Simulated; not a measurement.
# I6Tl2Sn2, PBEsol: a self-consistent calculation at fixed positions

Program: an electronic-structure code (development build), plane waves with its own PAW datasets. The cell is a known structure type with other elements put in, at an estimated volume. It was generated, and needn't be a real material.

## Input

Lengths are in Å, energies in eV and positions fractional. Keys for the starting density, mixing and convergence are left out.

```yaml
crystal:
  lattice:
    - [4.588381, 0.0, 0.0]
    - [2.29419, -7.383572, 0.0]
    - [0.0, 0.0, -11.76312]
  atoms:
    - { symbol: I, position: [0.9224, 0.1552, 0.75] }
    - { symbol: I, position: [0.0776, 0.8448, 0.25] }
    - { symbol: Tl, position: [0.2489, 0.5022, 0.75] }
    - { symbol: Tl, position: [0.7511, 0.4978, 0.25] }
    - { symbol: I, position: [0.6436, 0.7128, 0.9435] }
    - { symbol: I, position: [0.3564, 0.2872, 0.4435] }
    - { symbol: I, position: [0.3564, 0.2872, 0.0565] }
    - { symbol: I, position: [0.6436, 0.7128, 0.5565] }
    - { symbol: Sn, position: [0.0, 0.0, 0.0] }
    - { symbol: Sn, position: [0.0, 0.0, 0.5] }
kpoints:
  mp_grid: { grid: [4, 3, 2], shift: [0.5, 0.0, 0.5] }
magnetization:
  spin_polarized: false
scf:
  occupations: { method: gaussian, width: 0.0527 }
  lower_state_search: "off"
hamiltonian:
  pseudopotentials: { kind: paw }
  xc: pbesol
basis:
  ecutwfc: 420
```

## Result

- Free energy: -79089.9412 eV per cell, -7908.9941 eV per atom (its zero depends on the PAW datasets)
- Energy extrapolated to zero smearing: -79089.9412 eV per cell
- Valence electrons: 156
- k-points at the start of the run: 6
- Spin: not polarised

Electrons near each atom are the smooth valence density's integral over a sphere (radii in Å: I 1.40, Tl 1.40, Sn 1.40). The spheres may overlap, only waves up to 11 Å⁻¹ are summed, and the values aren't ionic charges.

| Atom | Electrons |
|---|---|
| I 1 | 15.07 |
| I 2 | 15.07 |
| Tl 3 | 11.13 |
| Tl 4 | 11.13 |
| I 5 | 15.06 |
| I 6 | 15.06 |
| I 7 | 15.06 |
| I 8 | 15.06 |
| Sn 9 | 11.96 |
| Sn 10 | 11.96 |

Long-wave Fourier components of the smooth valence density, as its integral over the cell times exp(-iG·r), in electrons:

| h k l | d, Å | Re | Im |
|---|---|---|---|
| 0 1 0 | 7.384 | 5.04 | 0.00 |
| 0 1 1 | 6.254 | 4.20 | 0.00 |
| 0 1 -1 | 6.254 | -4.20 | 0.00 |
| 0 0 2 | 5.882 | 17.0 | 0.00 |
| 0 1 2 | 4.600 | 15.9 | 0.00 |
| 0 1 -2 | 4.600 | 15.9 | 0.00 |
| 1 0 0 | 4.382 | 11.4 | 0.00 |
| 1 1 0 | 4.382 | 11.4 | 0.00 |
| 1 0 1 | 4.106 | -7.66 | 0.00 |
| 1 0 -1 | 4.106 | 7.66 | 0.00 |
| 1 1 1 | 4.106 | 7.66 | 0.00 |
| 1 1 -1 | 4.106 | -7.66 | 0.00 |
| 0 2 0 | 3.692 | -15.6 | 0.00 |
| 0 2 1 | 3.522 | 28.9 | 0.00 |

This state isn't known to be the ground state.
